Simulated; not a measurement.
# Ge12O24, PBEsol +U: a self-consistent calculation at fixed positions

Program: an electronic-structure code (development build), plane waves with its own PAW datasets. The cell is a crystal's, with a point defect. It was generated, and needn't be a real material.

## Input

Lengths are in Å, energies in eV and positions fractional. Keys for the starting density, mixing and convergence are left out.

```yaml
crystal:
  lattice:
    - [4.38844236, 4.38844236, 0.0]
    - [-4.38844236, 4.38844236, 0.0]
    - [0.0, 0.0, 8.68911587]
  atoms:
    - { symbol: Ge, position: [0.0, 0.013278281, 0.011291055] }
    - { symbol: Ge, position: [0.0, 0.0, 0.333333333] }
    - { symbol: Ge, position: [0.0, 0.013278281, 0.655375612] }
    - { symbol: Ge, position: [0.5, 0.5, 0.0] }
    - { symbol: Ge, position: [0.5, 0.5, 0.333333333] }
    - { symbol: Ge, position: [0.5, 0.5, 0.666666667] }
    - { symbol: Ge, position: [0.5, 0.0, 0.166666667] }
    - { symbol: Ge, position: [0.5, 0.0, 0.5] }
    - { symbol: Ge, position: [0.5, 0.0, 0.833333333] }
    - { symbol: Ge, position: [0.0, 0.5, 0.166666667] }
    - { symbol: Ge, position: [0.0, 0.5, 0.5] }
    - { symbol: Ge, position: [0.0, 0.479355035, 0.833333333] }
    - { symbol: O, position: [0.304, 0.0, 0.0] }
    - { symbol: O, position: [0.304, 0.0, 0.333333333] }
    - { symbol: O, position: [0.304, 0.0, 0.666666667] }
    - { symbol: O, position: [0.804, 0.5, 0.0] }
    - { symbol: O, position: [0.804, 0.5, 0.333333333] }
    - { symbol: O, position: [0.804, 0.5, 0.666666667] }
    - { symbol: O, position: [0.696, 0.0, 0.0] }
    - { symbol: O, position: [0.696, 0.0, 0.333333333] }
    - { symbol: O, position: [0.696, 0.0, 0.666666667] }
    - { symbol: O, position: [0.196, 0.5, 0.0] }
    - { symbol: O, position: [0.196, 0.5, 0.333333333] }
    - { symbol: O, position: [0.196, 0.5, 0.666666667] }
    - { symbol: O, position: [0.5, 0.696, 0.166666667] }
    - { symbol: O, position: [0.5, 0.696, 0.5] }
    - { symbol: O, position: [0.5, 0.696, 0.833333333] }
    - { symbol: O, position: [0.0, 0.196, 0.166666667] }
    - { symbol: O, position: [0.0, 0.196, 0.5] }
    - { symbol: O, position: [0.0, 0.196, 0.833333333] }
    - { symbol: O, position: [0.5, 0.304, 0.166666667] }
    - { symbol: O, position: [0.5, 0.304, 0.5] }
    - { symbol: O, position: [0.5, 0.304, 0.833333333] }
    - { symbol: O, position: [0.0, 0.804, 0.166666667] }
    - { symbol: O, position: [0.0, 0.804, 0.5] }
    - { symbol: O, position: [0.0, 0.804, 0.833333333], spin: 1.0 }
kpoints:
  mp_grid: { grid: [3, 3, 2], shift: [0.0, 0.0, 0.0] }
magnetization:
  spin_polarized: true
scf:
  occupations: { method: fermi_dirac, width: 0.0986 }
hamiltonian:
  pseudopotentials: { kind: paw }
  xc: pbesol
  hubbard:
    projectors: all-electron-ortho-atomic
    sites: [{ species: O, l: p, u_eff: 8.02 }]
basis:
  ecutwfc: 420
total_charge: 1
```

## Result

- Free energy: -64439.2775 eV per cell, -1789.9799 eV per atom (its zero depends on the PAW datasets)
- Energy extrapolated to zero smearing: -64439.2775 eV per cell
- Valence electrons: 311
- k-points at the start of the run: 8
- Spin: collinear

Electrons near each atom are the smooth valence density's integral over a sphere (radii in Å: Ge 1.40, O 0.95). The spheres may overlap, only waves up to 11 Å⁻¹ are summed, and the values aren't ionic charges. The spin moments are the program's own, from other spheres that don't overlap.

| Atom | Electrons | Spin moment, μB |
|---|---|---|
| Ge 1 | 14.43 | 0.00 |
| Ge 2 | 14.33 | 0.00 |
| Ge 3 | 14.43 | 0.00 |
| Ge 4 | 14.31 | 0.00 |
| Ge 5 | 14.30 | 0.00 |
| Ge 6 | 14.31 | 0.00 |
| Ge 7 | 14.30 | 0.00 |
| Ge 8 | 14.30 | 0.00 |
| Ge 9 | 14.32 | 0.00 |
| Ge 10 | 14.31 | 0.00 |
| Ge 11 | 14.31 | 0.00 |
| Ge 12 | 14.45 | 0.00 |
| O 13 | 5.88 | 0.01 |
| O 14 | 5.89 | 0.00 |
| O 15 | 5.88 | 0.01 |
| O 16 | 5.88 | 0.00 |
| O 17 | 5.88 | 0.00 |
| O 18 | 5.88 | 0.00 |
| O 19 | 5.88 | 0.01 |
| O 20 | 5.89 | 0.00 |
| O 21 | 5.88 | 0.01 |
| O 22 | 5.88 | 0.00 |
| O 23 | 5.88 | 0.00 |
| O 24 | 5.88 | 0.00 |
| O 25 | 5.88 | 0.00 |
| O 26 | 5.88 | 0.00 |
| O 27 | 5.88 | 0.00 |
| O 28 | 5.95 | 0.00 |
| O 29 | 5.95 | 0.00 |
| O 30 | 5.93 | 0.00 |
| O 31 | 5.89 | 0.00 |
| O 32 | 5.89 | 0.00 |
| O 33 | 5.89 | 0.00 |
| O 34 | 5.89 | 0.00 |
| O 35 | 5.89 | 0.00 |
| O 36 | 5.53 | 0.83 |

Long-wave Fourier components of the smooth valence density, as its integral over the cell times exp(-iG·r), in electrons:

| h k l | d, Å | Re | Im |
|---|---|---|---|
| 0 0 1 | 8.689 | -0.92 | -1.59 |
| 0 1 0 | 6.206 | -0.11 | -3.77 |
| 1 0 0 | 6.206 | -0.30 | 0.00 |
| 0 1 1 | 5.050 | 1.51 | -2.60 |
| 0 1 -1 | 5.050 | -3.01 | -0.01 |
| 1 0 1 | 5.050 | -0.84 | -1.46 |
| 1 0 -1 | 5.050 | -0.84 | 1.46 |
| 1 1 0 | 4.388 | -0.07 | -3.46 |
| 1 -1 0 | 4.388 | -0.07 | 3.46 |
| 0 0 2 | 4.345 | 1.44 | -2.50 |
| 1 1 1 | 3.917 | 1.39 | -2.38 |
| 1 1 -1 | 3.917 | -2.76 | -0.01 |
| 1 -1 1 | 3.917 | -2.76 | 0.01 |
| 1 -1 -1 | 3.917 | 1.39 | 2.38 |

This state isn't known to be the ground state.
